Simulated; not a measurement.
# Mg2Ge2O6, PBE: a self-consistent calculation at fixed positions

Program: an electronic-structure code (development build), plane waves with its own PAW datasets. The cell is strained, with displaced atoms. It was generated, and needn't be a real material.

## Input

Lengths are in Å, energies in eV and positions fractional. Keys for the starting density, mixing and convergence are left out.

```yaml
crystal:
  lattice:
    - [2.565794, 4.394286, -0.031969]
    - [-2.558232, 4.38992, 0.020936]
    - [-2.609837, 1.455938, 4.717153]
  atoms:
    - { symbol: Mg, position: [0.385294, 0.260707, 0.074497] }
    - { symbol: Mg, position: [0.701878, 0.685066, 0.941928] }
    - { symbol: Ge, position: [0.148958, 0.713006, 0.436938] }
    - { symbol: Ge, position: [0.783555, 0.32445, 0.520238] }
    - { symbol: O, position: [0.609238, 0.204623, 0.761293] }
    - { symbol: O, position: [0.192941, 0.819989, 0.737356] }
    - { symbol: O, position: [0.992399, 0.447414, 0.73371] }
    - { symbol: O, position: [0.478622, 0.737795, 0.292132] }
    - { symbol: O, position: [0.802005, 0.186351, 0.242915] }
    - { symbol: O, position: [0.046198, 0.498622, 0.254961] }
kpoints:
  mp_grid: { grid: [4, 5, 4], shift: [0.0, 0.5, 0.5] }
magnetization:
  spin_polarized: false
scf:
  occupations: { method: cold, width: 0.062 }
  lower_state_search: "off"
hamiltonian:
  pseudopotentials: { kind: paw }
  xc: pbe
basis:
  ecutwfc: 420
```

## Result

- Free energy: -15845.4368 eV per cell, -1584.5437 eV per atom (its zero depends on the PAW datasets)
- Energy extrapolated to zero smearing: -15845.4368 eV per cell
- Valence electrons: 84
- k-points at the start of the run: 40
- Spin: not polarised

Electrons near each atom are the smooth valence density's integral over a sphere (radii in Å: Mg 1.40, Ge 1.40, O 0.95). The spheres may overlap, only waves up to 11 Å⁻¹ are summed, and the values aren't ionic charges.

| Atom | Electrons |
|---|---|
| Mg 1 | 9.36 |
| Mg 2 | 9.51 |
| Ge 3 | 13.71 |
| Ge 4 | 15.12 |
| O 5 | 5.87 |
| O 6 | 5.67 |
| O 7 | 5.69 |
| O 8 | 5.94 |
| O 9 | 5.81 |
| O 10 | 5.72 |

Long-wave Fourier components of the smooth valence density, as the integral over the cell of the density times exp(-iG·r), in electrons:

| h k l | d, Å | Re | Im |
|---|---|---|---|
| 0 0 1 | 4.692 | -8.72 | -3.42 |
| 0 1 1 | 4.239 | 5.92 | -0.68 |
| 1 0 0 | 4.202 | 5.14 | 5.65 |
| 1 1 0 | 4.196 | 8.41 | 1.84 |
| 1 0 -1 | 3.781 | -9.48 | 0.07 |
| 1 1 1 | 3.722 | -20.6 | 1.39 |
| 0 1 0 | 3.717 | -15.5 | -1.36 |
| 0 1 2 | 2.776 | -23.5 | -0.84 |
| 1 1 -1 | 2.749 | -23.5 | 1.93 |
| 1 0 1 | 2.730 | -17.8 | 1.72 |
| 1 -1 -1 | 2.562 | 17.5 | 0.10 |
| 2 1 0 | 2.544 | 17.5 | 2.59 |
| 1 2 1 | 2.540 | 19.6 | 0.64 |
| 1 0 -2 | 2.397 | -1.87 | 1.54 |

This state isn't known to be the ground state.
